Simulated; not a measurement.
# Y2Te6Ag2Ba2, PBE with spin-orbit coupling: a self-consistent calculation at fixed positions

Program: an electronic-structure code (development build), plane waves with its own PAW datasets. The cell is a known structure type with other elements put in, then strained and with its atoms displaced. It was generated, and needn't be a real material.

## Input

Lengths are in Å, energies in eV and positions fractional. Keys for the starting density, mixing and convergence are left out.

```yaml
crystal:
  lattice:
    - [4.432807, 0.019683, -0.015422]
    - [2.183831, -7.236788, 0.068584]
    - [0.038696, 0.115678, -10.763644]
  atoms:
    - { symbol: "Y", position: [0.016455, 0.970617, 0.980295] }
    - { symbol: "Y", position: [0.067388, 0.997946, 0.477044] }
    - { symbol: Te, position: [0.614988, 0.727155, 0.939398] }
    - { symbol: Te, position: [0.412347, 0.281543, 0.460164] }
    - { symbol: Te, position: [0.288895, 0.299863, 0.032958] }
    - { symbol: Te, position: [0.710749, 0.708186, 0.556511] }
    - { symbol: Ag, position: [0.554286, 0.968861, 0.757105] }
    - { symbol: Ag, position: [0.464613, 0.064159, 0.243235] }
    - { symbol: Te, position: [0.073428, 0.87209, 0.198626] }
    - { symbol: Te, position: [0.982751, 0.132488, 0.771723] }
    - { symbol: Ba, position: [0.315822, 0.505445, 0.727747] }
    - { symbol: Ba, position: [0.75359, 0.50991, 0.234846] }
kpoints:
  mp_grid: { grid: [4, 3, 2], shift: [0.5, 0.0, 0.0] }
magnetization:
  noncollinear: true
  spin_orbit: true
scf:
  occupations: { method: cold, width: 0.1846 }
hamiltonian:
  pseudopotentials: { kind: paw_fr }
  xc: pbe
basis:
  ecutwfc: 420
```

## Result

- Free energy: -76699.8509 eV per cell, -6391.6542 eV per atom (its zero depends on the PAW datasets)
- Energy extrapolated to zero smearing: -76699.8509 eV per cell
- Valence electrons: 176
- k-points at the start of the run: 12
- Spin: spinor wavefunctions, with every site's spin moment under 0.01 μB

Electrons near each atom are the smooth valence density's integral over a sphere (radii in Å: Y 1.40, Te 1.40, Ag 1.40, Ba 1.40). The spheres may overlap, only waves up to 11 Å⁻¹ are summed, and the values aren't ionic charges.

| Atom | Electrons |
|---|---|
| Y 1 | 9.32 |
| Y 2 | 8.78 |
| Te 3 | 14.35 |
| Te 4 | 14.25 |
| Te 5 | 14.20 |
| Te 6 | 14.24 |
| Ag 7 | 18.37 |
| Ag 8 | 18.19 |
| Te 9 | 14.48 |
| Te 10 | 14.50 |
| Ba 11 | 7.41 |
| Ba 12 | 7.37 |

Long-wave Fourier components of the smooth valence density, as its integral over the cell times exp(-iG·r), in electrons:

| h k l | d, Å | Re | Im |
|---|---|---|---|
| 0 0 1 | 10.762 | 8.22 | 4.48 |
| 0 1 0 | 7.245 | 42.5 | -0.86 |
| 0 1 -1 | 6.070 | 12.2 | 2.96 |
| 0 1 1 | 5.952 | -0.23 | 4.04 |
| 0 0 2 | 5.381 | -9.72 | -1.61 |
| 0 1 -2 | 4.364 | -35.1 | -2.91 |
| 0 1 2 | 4.277 | -21.1 | 7.07 |
| 1 0 0 | 4.249 | -20.1 | -3.90 |
| 1 1 0 | 4.228 | -25.6 | -0.04 |
| 1 0 1 | 3.970 | -9.52 | -8.12 |
| 1 1 1 | 3.936 | 12.8 | -7.78 |
| 1 0 -1 | 3.935 | 21.5 | -5.46 |
| 1 1 -1 | 3.935 | -9.69 | -3.65 |
| 0 2 0 | 3.623 | 3.97 | -1.13 |

This state isn't known to be the ground state.
